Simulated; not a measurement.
# Sb3CuHf2, r2SCAN: a self-consistent calculation at fixed positions

Program: an electronic-structure code (development build), plane waves with its own PAW datasets. The cell is strained, with displaced atoms. It was generated, and needn't be a real material.

## Input

Lengths are in Å, energies in eV and positions fractional. Keys for the starting density, mixing and convergence are left out.

```yaml
crystal:
  lattice:
    - [3.972156, -0.020975, -0.000413]
    - [-0.020975, 3.923259, -0.00718]
    - [-0.000905, -0.015737, 8.290747]
  atoms:
    - { symbol: Sb, position: [0.587298, 0.537208, 0.050224] }
    - { symbol: Cu, position: [0.988428, 0.981377, 0.987467] }
    - { symbol: Hf, position: [0.950194, 0.524683, 0.725384] }
    - { symbol: Hf, position: [0.498181, 0.028323, 0.27669] }
    - { symbol: Sb, position: [0.053544, 0.414537, 0.368879] }
    - { symbol: Sb, position: [0.425246, 0.943363, 0.623843] }
kpoints:
  mp_grid: { grid: [5, 5, 2], shift: [0.0, 0.0, 0.0] }
magnetization:
  spin_polarized: false
scf:
  occupations: { method: fermi_dirac }
  lower_state_search: "off"
hamiltonian:
  pseudopotentials: { kind: paw }
  xc: r2scan
basis:
  ecutwfc: 500
```

## Result

- Free energy: -57594.3090 eV per cell, -9599.0515 eV per atom (its zero depends on the PAW datasets)
- Energy extrapolated to zero smearing: -57594.2549 eV per cell
- Valence electrons: 116
- k-points at the start of the run: 26
- Spin: not polarised

Electrons near each atom are the smooth valence density's integral over a sphere (radii in Å: Sb 1.40, Cu 1.40, Hf 1.40). The spheres may overlap, only waves up to 11 Å⁻¹ are summed, and the values aren't ionic charges.

| Atom | Electrons |
|---|---|
| Sb 1 | 13.37 |
| Cu 2 | 18.56 |
| Hf 3 | 23.94 |
| Hf 4 | 24.28 |
| Sb 5 | 13.48 |
| Sb 6 | 13.40 |

Long-wave Fourier components of the smooth valence density, as its integral over the cell times exp(-iG·r), in electrons:

| h k l | d, Å | Re | Im |
|---|---|---|---|
| 0 0 1 | 8.291 | 4.29 | -3.24 |
| 0 0 2 | 4.145 | -14.7 | -3.48 |
| 1 0 0 | 3.972 | 6.35 | 4.32 |
| 0 1 0 | 3.923 | 6.44 | 2.15 |
| 1 0 -1 | 3.582 | 11.4 | -16.7 |
| 1 0 1 | 3.582 | 3.86 | 38.5 |
| 0 1 -1 | 3.551 | 17.1 | 25.2 |
| 0 1 1 | 3.541 | -6.99 | -14.8 |
| 1 0 -2 | 2.868 | 5.11 | -11.7 |
| 1 0 2 | 2.868 | 11.2 | 12.0 |
| 0 1 -2 | 2.855 | -2.03 | 1.71 |
| 0 1 2 | 2.844 | 18.2 | 6.28 |
| 1 -1 0 | 2.806 | -22.7 | -8.40 |
| 1 1 0 | 2.776 | -26.5 | -10.7 |

This state isn't known to be the ground state.
